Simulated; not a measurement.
# Cs4Cu4Pb4S12, r2SCAN: a self-consistent calculation at fixed positions

Program: an electronic-structure code (development build), plane waves with its own PAW datasets. The cell is disordered. It was generated, and needn't be a real material.

## Input

Lengths are in Å, energies in eV and positions fractional. Keys for the starting density, mixing and convergence are left out.

```yaml
crystal:
  lattice:
    - [9.24707, -1.059009, 0.428337]
    - [-0.565584, 7.307487, -0.438353]
    - [1.703462, 1.178251, 10.018898]
  atoms:
    - { symbol: Cs, position: [0.801557, 0.642547, 0.731313] }
    - { symbol: Cs, position: [0.120587, 0.408498, 0.900548] }
    - { symbol: Cs, position: [0.285974, 0.697509, 0.512953] }
    - { symbol: Cs, position: [0.076622, 0.147255, 0.539951] }
    - { symbol: Cu, position: [0.785497, 0.163805, 0.115434], spin: 1.0 }
    - { symbol: Cu, position: [0.632174, 0.569591, 0.398651], spin: 1.0 }
    - { symbol: Cu, position: [0.425841, 0.008458, 0.128117], spin: 1.0 }
    - { symbol: Cu, position: [0.864214, 0.947617, 0.31563], spin: 1.0 }
    - { symbol: Pb, position: [0.583412, 0.389355, 0.041287] }
    - { symbol: Pb, position: [0.460689, 0.711499, 0.951504] }
    - { symbol: Pb, position: [0.448987, 0.303207, 0.651798] }
    - { symbol: Pb, position: [0.780241, 0.109584, 0.835276] }
    - { symbol: S, position: [0.587487, 0.912953, 0.293588] }
    - { symbol: S, position: [0.742312, 0.745949, 0.054389] }
    - { symbol: S, position: [0.20036, 0.599807, 0.179724] }
    - { symbol: S, position: [0.196221, 0.975767, 0.913038] }
    - { symbol: S, position: [0.631229, 0.908773, 0.557736] }
    - { symbol: S, position: [0.920737, 0.495569, 0.415559] }
    - { symbol: S, position: [0.733502, 0.238065, 0.591312] }
    - { symbol: S, position: [0.675244, 0.226663, 0.365274] }
    - { symbol: S, position: [0.282291, 0.297048, 0.154514] }
    - { symbol: S, position: [0.011845, 0.300275, 0.235654] }
    - { symbol: S, position: [0.422327, 0.939497, 0.747436] }
    - { symbol: S, position: [0.14186, 0.901742, 0.250309] }
kpoints:
  mp_grid: { grid: [2, 3, 2], shift: [0.5, 0.0, 0.5] }
magnetization:
  spin_polarized: true
scf:
  occupations: { method: gaussian, width: 0.0539 }
hamiltonian:
  pseudopotentials: { kind: paw }
  xc: r2scan
basis:
  ecutwfc: 500
```

## Result

- Free energy: -107816.9211 eV per cell, -4492.3717 eV per atom (its zero depends on the PAW datasets)
- Energy extrapolated to zero smearing: -107816.9116 eV per cell
- Valence electrons: 240
- k-points at the start of the run: 6
- Spin: collinear

Electrons near each atom are the smooth valence density's integral over a sphere (radii in Å: Cs 1.40, Cu 1.40, Pb 1.40, S 1.32). The spheres may overlap, only waves up to 11 Å⁻¹ are summed, and the values aren't ionic charges. The spin moments are the program's own, from other spheres that don't overlap.

| Atom | Electrons | Spin moment, μB |
|---|---|---|
| Cs 1 | 6.71 | 0.00 |
| Cs 2 | 6.69 | 0.01 |
| Cs 3 | 6.70 | 0.00 |
| Cs 4 | 6.69 | 0.00 |
| Cu 5 | 18.16 | 0.01 |
| Cu 6 | 18.01 | 0.00 |
| Cu 7 | 18.10 | 0.01 |
| Cu 8 | 18.07 | 0.01 |
| Pb 9 | 11.97 | 0.01 |
| Pb 10 | 11.94 | 0.00 |
| Pb 11 | 11.91 | -0.01 |
| Pb 12 | 11.94 | 0.05 |
| S 13 | 5.12 | -0.02 |
| S 14 | 5.10 | 0.01 |
| S 15 | 5.12 | 0.00 |
| S 16 | 5.05 | 0.02 |
| S 17 | 5.18 | -0.02 |
| S 18 | 5.07 | 0.10 |
| S 19 | 5.23 | -0.01 |
| S 20 | 5.12 | 0.01 |
| S 21 | 5.16 | 0.02 |
| S 22 | 5.11 | 0.05 |
| S 23 | 5.20 | 0.02 |
| S 24 | 5.10 | 0.06 |

Long-wave Fourier components of the smooth valence density, as its integral over the cell times exp(-iG·r), in electrons:

| h k l | d, Å | Re | Im |
|---|---|---|---|
| 0 0 1 | 9.994 | 14.7 | -37.6 |
| 1 0 0 | 8.940 | -33.1 | 42.1 |
| 1 0 1 | 7.489 | 2.65 | -17.0 |
| 0 1 0 | 7.180 | 24.3 | -16.1 |
| 1 -1 0 | 6.260 | -4.64 | 17.5 |
| 0 1 1 | 6.079 | 18.4 | -26.8 |
| 1 0 -1 | 6.062 | -28.0 | -3.35 |
| 0 1 -1 | 5.611 | 11.3 | 4.57 |
| 1 -1 1 | 5.489 | -20.3 | 9.06 |
| 1 -1 -1 | 5.139 | -30.2 | 11.8 |
| 1 1 0 | 5.110 | 22.2 | -2.67 |
| 0 0 2 | 4.997 | 2.29 | -8.14 |
| 1 1 1 | 4.923 | 2.21 | -7.19 |
| 1 0 2 | 4.813 | -40.5 | 18.6 |

This state isn't known to be the ground state.
